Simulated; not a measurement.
# NH3, PBEsol: a self-consistent calculation at fixed positions

Program: an electronic-structure code (development build), plane waves with its own PAW datasets. The system is an isolated atom, molecule or cluster in a periodic box.

## Input

Lengths are in Å, energies in eV and positions fractional. Keys for the starting density, mixing and convergence are left out.

```yaml
crystal:
  lattice:
    - [12.905784, 0.0, 0.0]
    - [0.0, 12.363896, 0.0]
    - [0.0, 0.0, 12.449395]
  atoms:
    - { symbol: "N", position: [0.497862965, 0.487022777, 0.537605907] }
    - { symbol: H, position: [0.437711819, 0.543104057, 0.532899008] }
    - { symbol: H, position: [0.562288181, 0.522080646, 0.546241872] }
    - { symbol: H, position: [0.496984854, 0.456895943, 0.453758128] }
kpoints:
  mp_grid: { grid: [1, 1, 1], shift: [0.0, 0.0, 0.0] }
magnetization:
  spin_polarized: false
scf:
  occupations: { method: fermi_dirac }
  lower_state_search: "off"
hamiltonian:
  pseudopotentials: { kind: paw }
  xc: pbesol
basis:
  ecutwfc: 420
```

## Result

- Free energy: -426.1978 eV per cell, -106.5495 eV per atom (its zero depends on the PAW datasets)
- Energy extrapolated to zero smearing: -426.1978 eV per cell
- Valence electrons: 8
- k-points at the start of the run: 1
- Spin: not polarised

Electrons near each atom are the smooth valence density's integral over a sphere (radii in Å: N 1.02, H 0.66). The spheres may overlap, only waves up to 11 Å⁻¹ are summed, and the values aren't ionic charges.

| Atom | Electrons |
|---|---|
| N 1 | 5.39 |
| H 2 | 0.91 |
| H 3 | 1.11 |
| H 4 | 0.81 |

Long-wave Fourier components of the smooth valence density, as its integral over the cell times exp(-iG·r), in electrons:

| h k l | d, Å | Re | Im |
|---|---|---|---|
| 1 0 0 | 12.906 | -7.70 | -0.10 |
| 0 0 1 | 12.449 | -7.54 | 1.45 |
| 0 1 0 | 12.364 | -7.68 | -0.37 |
| 1 0 1 | 8.960 | 7.26 | -1.29 |
| 1 0 -1 | 8.960 | 7.25 | 1.48 |
| 1 1 0 | 8.928 | 7.41 | 0.46 |
| 1 -1 0 | 8.928 | 7.38 | -0.29 |
| 0 1 1 | 8.773 | 7.27 | -1.06 |
| 0 1 -1 | 8.773 | 7.23 | 1.73 |
| 1 1 1 | 7.255 | -7.01 | 0.91 |
| 1 1 -1 | 7.255 | -6.97 | -1.77 |
| 1 -1 1 | 7.255 | -6.94 | 1.60 |
| 1 -1 -1 | 7.255 | -6.97 | -1.08 |
| 2 0 0 | 6.453 | 6.86 | 0.18 |

This state isn't known to be the ground state.
